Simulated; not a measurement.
# Sm2Cs2Cd2Se6, PBE: a self-consistent calculation at fixed positions

Program: an electronic-structure code (development build), plane waves with its own PAW datasets. The cell is a slab in vacuum. It was generated, and needn't be a real material.

## Input

Lengths are in Å, energies in eV and positions fractional. Keys for the starting density, mixing and convergence are left out.

```yaml
crystal:
  lattice:
    - [4.359001, 0.0, 0.0]
    - [0.11077, -11.468024, 0.0]
    - [0.0, 0.0, 16.605582]
  atoms:
    - { symbol: Sm, position: [0.652258, 0.986925, 0.309669] }
    - { symbol: Sm, position: [0.645522, 0.513168, 0.300441] }
    - { symbol: Cs, position: [0.21583, 0.737828, 0.079021] }
    - { symbol: Cs, position: [0.743891, 0.278309, 0.069411] }
    - { symbol: Cd, position: [0.182589, 0.758327, 0.335047] }
    - { symbol: Cd, position: [0.234623, 0.27137, 0.26113] }
    - { symbol: Se, position: [0.174039, 0.935646, 0.416819] }
    - { symbol: Se, position: [0.197811, 0.462012, 0.184527] }
    - { symbol: Se, position: [0.219623, 0.054623, 0.187178] }
    - { symbol: Se, position: [0.187963, 0.566363, 0.420886] }
    - { symbol: Se, position: [0.701095, 0.727107, 0.254078] }
    - { symbol: Se, position: [0.707184, 0.242692, 0.357939] }
kpoints:
  mp_grid: { grid: [4, 2, 1], shift: [0.0, 0.5, 0.0] }
magnetization:
  spin_polarized: false
scf:
  occupations: { method: fermi_dirac }
  lower_state_search: "off"
hamiltonian:
  pseudopotentials: { kind: paw }
  xc: pbe
basis:
  ecutwfc: 420
```

## Result

- Free energy: -77157.7155 eV per cell, -6429.8096 eV per atom (its zero depends on the PAW datasets)
- Energy extrapolated to zero smearing: -77156.8848 eV per cell
- Valence electrons: 186
- k-points at the start of the run: 4
- Spin: not polarised

Electrons near each atom are the smooth valence density's integral over a sphere (radii in Å: Sm 1.40, Cs 1.40, Cd 1.40, Se 1.40). The spheres may overlap, only waves up to 11 Å⁻¹ are summed, and the values aren't ionic charges.

| Atom | Electrons |
|---|---|
| Sm 1 | 13.62 |
| Sm 2 | 13.73 |
| Cs 3 | 6.68 |
| Cs 4 | 6.68 |
| Cd 5 | 18.96 |
| Cd 6 | 18.77 |
| Se 7 | 15.08 |
| Se 8 | 15.10 |
| Se 9 | 14.97 |
| Se 10 | 14.94 |
| Se 11 | 15.23 |
| Se 12 | 14.95 |

Long-wave Fourier components of the smooth valence density, as its integral over the cell times exp(-iG·r), in electrons:

| h k l | d, Å | Re | Im |
|---|---|---|---|
| 0 0 1 | 16.606 | -32.6 | -146 |
| 0 1 0 | 11.468 | -5.52 | 6.04 |
| 0 1 1 | 9.436 | -2.16 | -9.84 |
| 0 1 -1 | 9.436 | -4.83 | -18.8 |
| 0 0 2 | 8.303 | -64.4 | 44.4 |
| 0 1 2 | 6.725 | -13.5 | 12.0 |
| 0 1 -2 | 6.725 | 20.1 | 2.69 |
| 0 2 0 | 5.734 | -5.50 | -0.45 |
| 0 0 3 | 5.535 | 30.8 | 6.64 |
| 0 2 1 | 5.420 | -7.98 | 6.79 |
| 0 2 -1 | 5.420 | -6.53 | -6.52 |
| 0 1 3 | 4.985 | 13.4 | 5.26 |
| 0 1 -3 | 4.985 | -7.00 | 14.3 |
| 0 2 2 | 4.718 | 7.68 | -6.66 |

This state isn't known to be the ground state.
